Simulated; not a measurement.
# Ge4Ni2Sc2, r2SCAN0: a self-consistent calculation at fixed positions

Program: an electronic-structure code (development build), plane waves with its own PAW datasets. The cell is a known structure type with other elements put in, then strained and with its atoms displaced. It was generated, and needn't be a real material.

## Input

Lengths are in Å, energies in eV and positions fractional. Keys for the starting density, mixing and convergence are left out.

```yaml
crystal:
  lattice:
    - [3.946696, 0.008729, -0.055423]
    - [1.963022, -4.506659, -0.076449]
    - [0.088784, -0.065993, -6.346757]
  atoms:
    - { symbol: Ge, position: [0.359937, 0.282375, 0.076521] }
    - { symbol: Ge, position: [0.665247, 0.699198, 0.547498] }
    - { symbol: Ge, position: [0.6028, 0.697241, 0.935385] }
    - { symbol: Ge, position: [0.33712, 0.267724, 0.463775] }
    - { symbol: Ni, position: [0.217337, 0.595998, 0.760695] }
    - { symbol: Ni, position: [0.83055, 0.363778, 0.233132] }
    - { symbol: Sc, position: [0.907126, 0.19913, 0.768825] }
    - { symbol: Sc, position: [0.02654, 0.797437, 0.218046] }
kpoints:
  mp_grid: { grid: [3, 3, 2], shift: [0, 0, 0] }
magnetization:
  spin_polarized: false
scf:
  occupations: { method: cold, width: 0.0806 }
hamiltonian:
  pseudopotentials: { kind: paw }
  xc: r2scan0
basis:
  ecutwfc: 500
```

## Result

The hybrid ran on the mesh above. Its free energy and density were then corrected to a 5×4×3 mesh, by adding the change that an r2SCAN run showed between the two meshes.

- Free energy: -33173.4834 eV per cell, -4146.6854 eV per atom (its zero depends on the PAW datasets)
- Valence electrons: 114
- k-points at the start of the run: 10
- Spin: not polarised

Electrons near each atom are the smooth valence density's integral over a sphere (radii in Å: Ge 1.40, Ni 1.38, Sc 1.40). The spheres may overlap, only waves up to 11 Å⁻¹ are summed, and the values aren't ionic charges.

| Atom | Electrons |
|---|---|
| Ge 1 | 13.63 |
| Ge 2 | 13.36 |
| Ge 3 | 13.64 |
| Ge 4 | 13.34 |
| Ni 5 | 18.48 |
| Ni 6 | 18.43 |
| Sc 7 | 9.81 |
| Sc 8 | 9.86 |

Long-wave Fourier components of the smooth valence density, as its integral over the cell times exp(-iG·r), in electrons:

| h k l | d, Å | Re | Im |
|---|---|---|---|
| 0 0 1 | 6.344 | 4.38 | 0.19 |
| 0 1 0 | 4.510 | -29.4 | -3.83 |
| 0 1 1 | 3.713 | -22.0 | -2.88 |
| 0 1 -1 | 3.639 | 18.1 | 4.08 |
| 1 0 0 | 3.621 | -2.75 | -0.44 |
| 1 1 0 | 3.608 | -5.65 | -1.59 |
| 1 1 1 | 3.184 | 2.38 | 4.10 |
| 0 0 2 | 3.172 | -10.3 | -4.33 |
| 1 0 1 | 3.169 | 10.9 | -6.03 |
| 1 0 -1 | 3.122 | -11.2 | 4.73 |
| 1 1 -1 | 3.091 | 13.1 | -4.80 |
| 0 1 2 | 2.621 | 4.96 | 3.02 |
| 0 1 -2 | 2.569 | 13.6 | 1.69 |
| 1 1 2 | 2.424 | -26.2 | -0.97 |

This state isn't known to be the ground state.
